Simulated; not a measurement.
# Sr2CuMoO6, Hartree-Fock: a self-consistent calculation at fixed positions

Program: an electronic-structure code (development build), plane waves with its own PAW datasets. The cell is a known structure type with other elements put in, at an estimated volume. It was generated, and needn't be a real material.

## Input

Lengths are in Å, energies in eV and positions fractional. Keys for the starting density, mixing and convergence are left out.

```yaml
crystal:
  lattice:
    - [0.0, 5.424397, 0.0]
    - [5.424397, 0.0, 0.0]
    - [2.712198, 2.712198, -4.209654]
  atoms:
    - { symbol: Sr, position: [0.75, 0.25, 0.5] }
    - { symbol: Sr, position: [0.25, 0.75, 0.5] }
    - { symbol: Cu, position: [0.0, 0.0, 0.0] }
    - { symbol: Mo, position: [0.5, 0.5, 0.0] }
    - { symbol: O, position: [0.238, 0.272, 0.0] }
    - { symbol: O, position: [0.272, 0.762, 0.0] }
    - { symbol: O, position: [0.762, 0.728, 0.0] }
    - { symbol: O, position: [0.728, 0.238, 0.0] }
    - { symbol: O, position: [0.28, 0.28, 0.44] }
    - { symbol: O, position: [0.72, 0.72, 0.56] }
kpoints:
  mp_grid: { grid: [2, 2, 3], shift: [0, 0, 0] }
magnetization:
  spin_polarized: false
scf:
  occupations: { method: fermi_dirac }
hamiltonian:
  pseudopotentials: { kind: paw }
  xc: hf
basis:
  ecutwfc: 420
```

## Result

The hybrid ran on the mesh above. Its free energy and density were then corrected to a 4×4×4 mesh, by adding the change that a PBE run showed between the two meshes.

- Free energy: -21855.0272 eV per cell, -2185.5027 eV per atom (its zero depends on the PAW datasets)
- Valence electrons: 89
- k-points at the start of the run: 8
- Spin: not polarised

Electrons near each atom are the smooth valence density's integral over a sphere (radii in Å: Sr 1.40, Cu 1.40, Mo 1.40, O 0.95). The spheres may overlap, only waves up to 11 Å⁻¹ are summed, and the values aren't ionic charges.

| Atom | Electrons |
|---|---|
| Sr 1 | 7.91 |
| Sr 2 | 7.91 |
| Cu 3 | 18.95 |
| Mo 4 | 13.92 |
| O 5 | 5.90 |
| O 6 | 5.90 |
| O 7 | 5.90 |
| O 8 | 5.90 |
| O 9 | 5.91 |
| O 10 | 5.91 |

Long-wave Fourier components of the smooth valence density, as its integral over the cell times exp(-iG·r), in electrons:

| h k l | d, Å | Re | Im |
|---|---|---|---|
| 0 1 0 | 4.560 | 3.88 | 0.00 |
| 0 1 1 | 4.560 | 3.88 | 0.00 |
| 1 0 0 | 4.560 | 3.88 | 0.00 |
| 1 0 1 | 4.560 | 3.88 | 0.00 |
| 0 0 1 | 4.210 | 24.5 | 0.00 |
| 1 1 1 | 3.836 | 23.1 | 0.00 |
| 1 -1 0 | 3.836 | 23.1 | 0.00 |
| 1 1 0 | 2.835 | 21.0 | 0.00 |
| 1 1 2 | 2.835 | 21.0 | 0.00 |
| 1 -1 1 | 2.835 | 21.0 | 0.00 |
| 1 -1 -1 | 2.835 | 21.0 | 0.00 |
| 0 2 1 | 2.712 | 20.3 | 0.00 |
| 2 0 1 | 2.712 | 20.3 | 0.00 |
| 0 1 2 | 2.493 | 11.3 | 0.00 |

This state isn't known to be the ground state.
